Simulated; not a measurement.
# Ba4Br4F4, LDA: a self-consistent calculation at fixed positions

Program: an electronic-structure code (development build), plane waves with its own PAW datasets. The cell is strained, with displaced atoms. It was generated, and needn't be a real material.

## Input

Lengths are in Å, energies in eV and positions fractional. Keys for the starting density, mixing and convergence are left out.

```yaml
crystal:
  lattice:
    - [9.08811, 0.050338, 0.109637]
    - [0.025169, 4.576538, -0.139985]
    - [0.090485, -0.231062, 7.610954]
  atoms:
    - { symbol: Ba, position: [0.114618, 0.233568, 0.176704] }
    - { symbol: Ba, position: [0.641857, 0.254747, 0.183745] }
    - { symbol: Ba, position: [0.346543, 0.69363, 0.783245] }
    - { symbol: Ba, position: [0.875741, 0.75208, 0.805959] }
    - { symbol: Br, position: [0.108001, 0.273424, 0.660774] }
    - { symbol: Br, position: [0.651638, 0.284754, 0.666725] }
    - { symbol: Br, position: [0.38255, 0.705505, 0.343073] }
    - { symbol: Br, position: [0.887446, 0.734862, 0.323124] }
    - { symbol: F, position: [0.378439, 0.217, 0.985435] }
    - { symbol: F, position: [0.876475, 0.303617, 0.950867] }
    - { symbol: F, position: [0.130321, 0.765263, 0.013681] }
    - { symbol: F, position: [0.614284, 0.80757, 0.030647] }
kpoints:
  mp_grid: { grid: [2, 4, 3], shift: [0.0, 0.5, 0.5] }
magnetization:
  spin_polarized: false
scf:
  occupations: { method: fermi_dirac }
  lower_state_search: "off"
hamiltonian:
  pseudopotentials: { kind: paw }
  xc: lda
basis:
  ecutwfc: 420
```

## Result

- Free energy: -37093.9875 eV per cell, -3091.1656 eV per atom (its zero depends on the PAW datasets)
- Energy extrapolated to zero smearing: -37093.9875 eV per cell
- Valence electrons: 96
- k-points at the start of the run: 12
- Spin: not polarised

Electrons near each atom are the smooth valence density's integral over a sphere (radii in Å: Ba 1.40, Br 1.40, F 0.96). The spheres may overlap, only waves up to 11 Å⁻¹ are summed, and the values aren't ionic charges.

| Atom | Electrons |
|---|---|
| Ba 1 | 7.34 |
| Ba 2 | 7.36 |
| Ba 3 | 7.31 |
| Ba 4 | 7.37 |
| Br 5 | 6.12 |
| Br 6 | 6.09 |
| Br 7 | 6.07 |
| Br 8 | 6.10 |
| F 9 | 6.64 |
| F 10 | 6.69 |
| F 11 | 6.69 |
| F 12 | 6.67 |

Long-wave Fourier components of the smooth valence density, as its integral over the cell times exp(-iG·r), in electrons:

| h k l | d, Å | Re | Im |
|---|---|---|---|
| 1 0 0 | 9.086 | 3.04 | 0.65 |
| 0 0 1 | 7.599 | 25.6 | 1.54 |
| 1 0 1 | 5.900 | 0.88 | 2.25 |
| 1 0 -1 | 5.760 | 0.13 | -2.19 |
| 0 1 0 | 4.570 | -3.11 | -0.33 |
| 2 0 0 | 4.543 | -1.02 | 0.18 |
| 1 1 0 | 4.103 | 0.95 | -0.39 |
| 1 -1 0 | 4.063 | -3.79 | 0.25 |
| 0 1 -1 | 4.026 | 3.92 | 1.78 |
| 2 0 1 | 3.942 | -8.34 | -4.40 |
| 2 0 -1 | 3.858 | 8.21 | 1.14 |
| 0 1 1 | 3.815 | 3.42 | -3.99 |
| 0 0 2 | 3.799 | 0.33 | -1.26 |
| 1 -1 1 | 3.684 | -3.55 | -4.48 |

This state isn't known to be the ground state.
